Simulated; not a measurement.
# Li4S2O8, PBE: a self-consistent calculation at fixed positions

Program: an electronic-structure code (development build), plane waves with its own PAW datasets. The cell is disordered. It was generated, and needn't be a real material.

## Input

Lengths are in Å, energies in eV and positions fractional. Keys for the starting density, mixing and convergence are left out.

```yaml
crystal:
  lattice:
    - [4.81752, 0.088253, 0.771232]
    - [-0.385282, 5.663198, 0.196147]
    - [-1.142957, -0.338576, 4.726459]
  atoms:
    - { symbol: Li, position: [0.306004, 0.049637, 0.161831] }
    - { symbol: Li, position: [0.98759, 0.683351, 0.999761] }
    - { symbol: Li, position: [0.951764, 0.285588, 0.689486] }
    - { symbol: Li, position: [0.791131, 0.894454, 0.420663] }
    - { symbol: S, position: [0.379277, 0.501499, 0.244871] }
    - { symbol: S, position: [0.589525, 0.573879, 0.677155] }
    - { symbol: O, position: [0.012561, 0.317442, 0.250572] }
    - { symbol: O, position: [0.865453, 0.058592, 0.031406] }
    - { symbol: O, position: [0.675064, 0.310076, 0.089029] }
    - { symbol: O, position: [0.478182, 0.111102, 0.586222] }
    - { symbol: O, position: [0.077719, 0.610442, 0.489985] }
    - { symbol: O, position: [0.555456, 0.763533, 0.029678] }
    - { symbol: O, position: [0.384972, 0.305002, 0.846614] }
    - { symbol: O, position: [0.212235, 0.87991, 0.644615] }
kpoints:
  mp_grid: { grid: [4, 3, 4], shift: [0.5, 0.5, 0.5] }
magnetization:
  spin_polarized: false
scf:
  occupations: { method: cold, width: 0.0446 }
  lower_state_search: "off"
hamiltonian:
  pseudopotentials: { kind: paw }
  xc: pbe
basis:
  ecutwfc: 420
```

## Result

- Free energy: -7141.3286 eV per cell, -510.0949 eV per atom (its zero depends on the PAW datasets)
- Energy extrapolated to zero smearing: -7141.3280 eV per cell
- Valence electrons: 72
- k-points at the start of the run: 24
- Spin: not polarised

Electrons near each atom are the smooth valence density's integral over a sphere (radii in Å: Li 1.40, S 1.32, O 0.95). The spheres may overlap, only waves up to 11 Å⁻¹ are summed, and the values aren't ionic charges.

| Atom | Electrons |
|---|---|
| Li 1 | 2.97 |
| Li 2 | 2.86 |
| Li 3 | 2.95 |
| Li 4 | 2.99 |
| S 5 | 5.42 |
| S 6 | 5.29 |
| O 7 | 5.47 |
| O 8 | 5.43 |
| O 9 | 5.45 |
| O 10 | 5.38 |
| O 11 | 5.47 |
| O 12 | 5.50 |
| O 13 | 5.46 |
| O 14 | 5.37 |

Long-wave Fourier components of the smooth valence density, as the integral over the cell of the density times exp(-iG·r), in electrons:

| h k l | d, Å | Re | Im |
|---|---|---|---|
| 0 1 0 | 5.673 | -2.43 | -5.19 |
| 1 0 0 | 4.859 | -4.11 | -1.43 |
| 0 0 1 | 4.858 | 3.60 | -0.46 |
| 1 -1 0 | 3.776 | -2.43 | 0.14 |
| 0 1 -1 | 3.733 | 3.82 | -8.62 |
| 0 1 1 | 3.648 | -1.64 | -1.84 |
| 1 1 0 | 3.611 | 2.13 | 2.19 |
| 1 0 -1 | 3.583 | -8.76 | 15.0 |
| 1 0 1 | 3.305 | 0.02 | 2.80 |
| 1 -1 -1 | 3.051 | -1.86 | 4.76 |
| 1 1 -1 | 3.007 | 7.08 | -2.86 |
| 1 -1 1 | 2.916 | 16.9 | 7.39 |
| 0 2 0 | 2.836 | -5.50 | 0.74 |
| 1 1 1 | 2.800 | 4.19 | -2.58 |

This state isn't known to be the ground state.
